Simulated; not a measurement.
# Re4B4, PBE with spin-orbit coupling: a self-consistent calculation at fixed positions

Program: an electronic-structure code (development build), plane waves with its own PAW datasets. The cell is a known structure type with other elements put in, then strained and with its atoms displaced. It was generated, and needn't be a real material.

## Input

Lengths are in Å, energies in eV and positions fractional. Keys for the starting density, mixing and convergence are left out.

```yaml
crystal:
  lattice:
    - [4.380127, 0.050569, 0.071127]
    - [0.050569, 4.121478, -0.038843]
    - [0.071127, -0.038843, 4.290716]
  atoms:
    - { symbol: Re, position: [0.205622, 0.163914, 0.141227] }
    - { symbol: Re, position: [0.355689, 0.831959, 0.619469] }
    - { symbol: Re, position: [0.664061, 0.365345, 0.814039] }
    - { symbol: Re, position: [0.91037, 0.624927, 0.341019] }
    - { symbol: B, position: [0.861956, 0.865612, 0.802615] }
    - { symbol: B, position: [0.636796, 0.123911, 0.299408] }
    - { symbol: B, position: [0.353995, 0.641308, 0.144226] }
    - { symbol: B, position: [0.156982, 0.337599, 0.647177] }
kpoints:
  mp_grid: { grid: [4, 5, 4], shift: [0.0, 0.5, 0.0] }
magnetization:
  noncollinear: true
  spin_orbit: true
scf:
  occupations: { method: fermi_dirac, width: 0.0315 }
hamiltonian:
  pseudopotentials: { kind: paw_fr }
  xc: pbe
basis:
  ecutwfc: 420
```

## Result

- Free energy: -44199.8289 eV per cell, -5524.9786 eV per atom (its zero depends on the PAW datasets)
- Energy extrapolated to zero smearing: -44199.8228 eV per cell
- Valence electrons: 72
- k-points at the start of the run: 42
- Spin: spinor wavefunctions, with every site's spin moment under 0.01 μB

Electrons near each atom are the smooth valence density's integral over a sphere (radii in Å: Re 1.40, B 1.15). The spheres may overlap, only waves up to 11 Å⁻¹ are summed, and the values aren't ionic charges.

| Atom | Electrons |
|---|---|
| Re 1 | 14.71 |
| Re 2 | 14.61 |
| Re 3 | 14.49 |
| Re 4 | 14.64 |
| B 5 | 3.15 |
| B 6 | 3.24 |
| B 7 | 3.52 |
| B 8 | 3.45 |

Long-wave Fourier components of the smooth valence density, as its integral over the cell times exp(-iG·r), in electrons:

| h k l | d, Å | Re | Im |
|---|---|---|---|
| 1 0 0 | 4.377 | -0.24 | -4.27 |
| 0 0 1 | 4.288 | -2.70 | -0.15 |
| 0 1 0 | 4.120 | -3.52 | -0.39 |
| 1 0 1 | 3.115 | -5.54 | -12.2 |
| 1 1 0 | 3.037 | -2.60 | -10.7 |
| 1 0 -1 | 3.014 | 3.80 | 12.2 |
| 0 1 -1 | 3.000 | 0.55 | -12.7 |
| 1 -1 0 | 2.965 | -4.24 | -13.9 |
| 0 1 1 | 2.943 | 0.66 | -13.6 |
| 1 1 1 | 2.489 | 5.30 | 15.0 |
| 1 -1 1 | 2.481 | 7.42 | -8.18 |
| 1 1 -1 | 2.468 | -0.38 | -14.3 |
| 1 -1 -1 | 2.398 | 9.93 | 6.47 |
| 2 0 0 | 2.189 | -6.63 | 2.47 |

This state isn't known to be the ground state.
